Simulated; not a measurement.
# Pd2Sc2N4, r2SCAN: a self-consistent calculation at fixed positions

Program: an electronic-structure code (development build), plane waves with its own PAW datasets. The cell is a known structure type with other elements put in, at an estimated volume. It was generated, and needn't be a real material.

## Input

Lengths are in Å, energies in eV and positions fractional. Keys for the starting density, mixing and convergence are left out.

```yaml
crystal:
  lattice:
    - [1.600685, 2.772467, 0.0]
    - [-1.600685, 2.772467, 0.0]
    - [0.0, 0.0, 12.204071]
  atoms:
    - { symbol: Pd, position: [0.3333, 0.3334, 0.25] }
    - { symbol: Pd, position: [0.6666, 0.6667, 0.75] }
    - { symbol: Sc, position: [0.0, 0.0, 0.0] }
    - { symbol: Sc, position: [0.0, 0.0, 0.5] }
    - { symbol: "N", position: [0.3333, 0.3334, 0.0808] }
    - { symbol: "N", position: [0.6666, 0.6667, 0.5808] }
    - { symbol: "N", position: [0.3333, 0.3334, 0.4192] }
    - { symbol: "N", position: [0.6667, 0.6667, 0.9192] }
kpoints:
  mp_grid: { grid: [6, 6, 2], shift: [0.0, 0.0, 0.5] }
magnetization:
  spin_polarized: false
scf:
  occupations: { method: fermi_dirac }
  lower_state_search: "off"
hamiltonian:
  pseudopotentials: { kind: paw }
  xc: r2scan
basis:
  ecutwfc: 500
```

## Result

- Free energy: -19792.7517 eV per cell, -2474.0940 eV per atom (its zero depends on the PAW datasets)
- Energy extrapolated to zero smearing: -19792.6528 eV per cell
- Valence electrons: 78
- k-points at the start of the run: 36
- Spin: not polarised

Electrons near each atom are the smooth valence density's integral over a sphere (radii in Å: Pd 1.40, Sc 1.40, N 1.02). The spheres may overlap, only waves up to 11 Å⁻¹ are summed, and the values aren't ionic charges.

| Atom | Electrons |
|---|---|
| Pd 1 | 17.12 |
| Pd 2 | 17.12 |
| Sc 3 | 10.39 |
| Sc 4 | 10.39 |
| N 5 | 4.83 |
| N 6 | 4.83 |
| N 7 | 4.83 |
| N 8 | 4.83 |

Long-wave Fourier components of the smooth valence density, as its integral over the cell times exp(-iG·r), in electrons:

| h k l | d, Å | Re | Im |
|---|---|---|---|
| 0 0 2 | 6.102 | -3.56 | 0.00 |
| 0 0 4 | 3.051 | 30.3 | 0.00 |
| 0 1 0 | 2.772 | -5.42 | 0.01 |
| 1 0 0 | 2.772 | -5.42 | 0.00 |
| 1 1 0 | 2.772 | -5.42 | 0.00 |
| 0 1 1 | 2.704 | -23.5 | 0.01 |
| 0 1 -1 | 2.704 | 23.5 | -0.01 |
| 1 0 1 | 2.704 | -23.5 | -0.01 |
| 1 0 -1 | 2.704 | 23.5 | 0.01 |
| 1 1 1 | 2.704 | 23.5 | 0.00 |
| 1 1 -1 | 2.704 | -23.5 | 0.00 |
| 0 1 2 | 2.524 | 17.6 | 0.00 |
| 0 1 -2 | 2.524 | 17.6 | 0.00 |
| 1 0 2 | 2.524 | 17.6 | 0.00 |

This state isn't known to be the ground state.
